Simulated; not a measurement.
# Pb2Cd2, PBE: a self-consistent calculation at fixed positions

Program: an electronic-structure code (development build), plane waves with its own PAW datasets. The cell is a known structure type with other elements put in, at an estimated volume. It was generated, and needn't be a real material.

## Input

Lengths are in Å, energies in eV and positions fractional. Keys for the starting density, mixing and convergence are left out.

```yaml
crystal:
  lattice:
    - [0.0, 4.534767, 0.0]
    - [4.534767, 0.0, 0.0]
    - [2.267383, 2.267383, -5.208198]
  atoms:
    - { symbol: Pb, position: [0.5, 0.5, 0.0] }
    - { symbol: Pb, position: [0.25, 0.75, 0.5] }
    - { symbol: Cd, position: [0.0, 0.0, 0.0] }
    - { symbol: Cd, position: [0.75, 0.25, 0.5] }
kpoints:
  mp_grid: { grid: [4, 4, 4], shift: [0.0, 0.0, 0.0] }
magnetization:
  spin_polarized: false
scf:
  occupations: { method: fermi_dirac, width: 0.0154 }
  lower_state_search: "off"
hamiltonian:
  pseudopotentials: { kind: paw }
  xc: pbe
basis:
  ecutwfc: 420
```

## Result

- Free energy: -40321.5627 eV per cell, -10080.3907 eV per atom (its zero depends on the PAW datasets)
- Energy extrapolated to zero smearing: -40321.5612 eV per cell
- Valence electrons: 68
- k-points at the start of the run: 13
- Spin: not polarised

Electrons near each atom are the smooth valence density's integral over a sphere (radii in Å: Pb 1.40, Cd 1.40). The spheres may overlap, only waves up to 11 Å⁻¹ are summed, and the values aren't ionic charges.

| Atom | Electrons |
|---|---|
| Pb 1 | 11.99 |
| Pb 2 | 11.99 |
| Cd 3 | 18.67 |
| Cd 4 | 18.67 |

Long-wave Fourier components of the smooth valence density, as its integral over the cell times exp(-iG·r), in electrons:

| h k l | d, Å | Re | Im |
|---|---|---|---|
| 0 1 1 | 4.158 | 6.20 | 6.20 |
| 1 0 1 | 4.158 | 6.20 | -6.20 |
| 0 1 0 | 4.158 | 6.20 | -6.20 |
| 1 0 0 | 4.158 | 6.20 | 6.20 |
| 0 1 2 | 2.757 | 5.86 | -5.86 |
| 0 1 -1 | 2.757 | 5.86 | 5.86 |
| 1 0 2 | 2.757 | 5.86 | 5.86 |
| 1 0 -1 | 2.757 | 5.86 | -5.86 |
| 1 -1 1 | 2.731 | 38.5 | 0.00 |
| 1 -1 -1 | 2.731 | 38.5 | 0.00 |
| 1 1 0 | 2.731 | 38.5 | 0.00 |
| 1 1 2 | 2.731 | 38.5 | 0.00 |
| 0 0 2 | 2.604 | 36.8 | 0.00 |
| 0 2 1 | 2.267 | 31.7 | 0.00 |

This state isn't known to be the ground state.
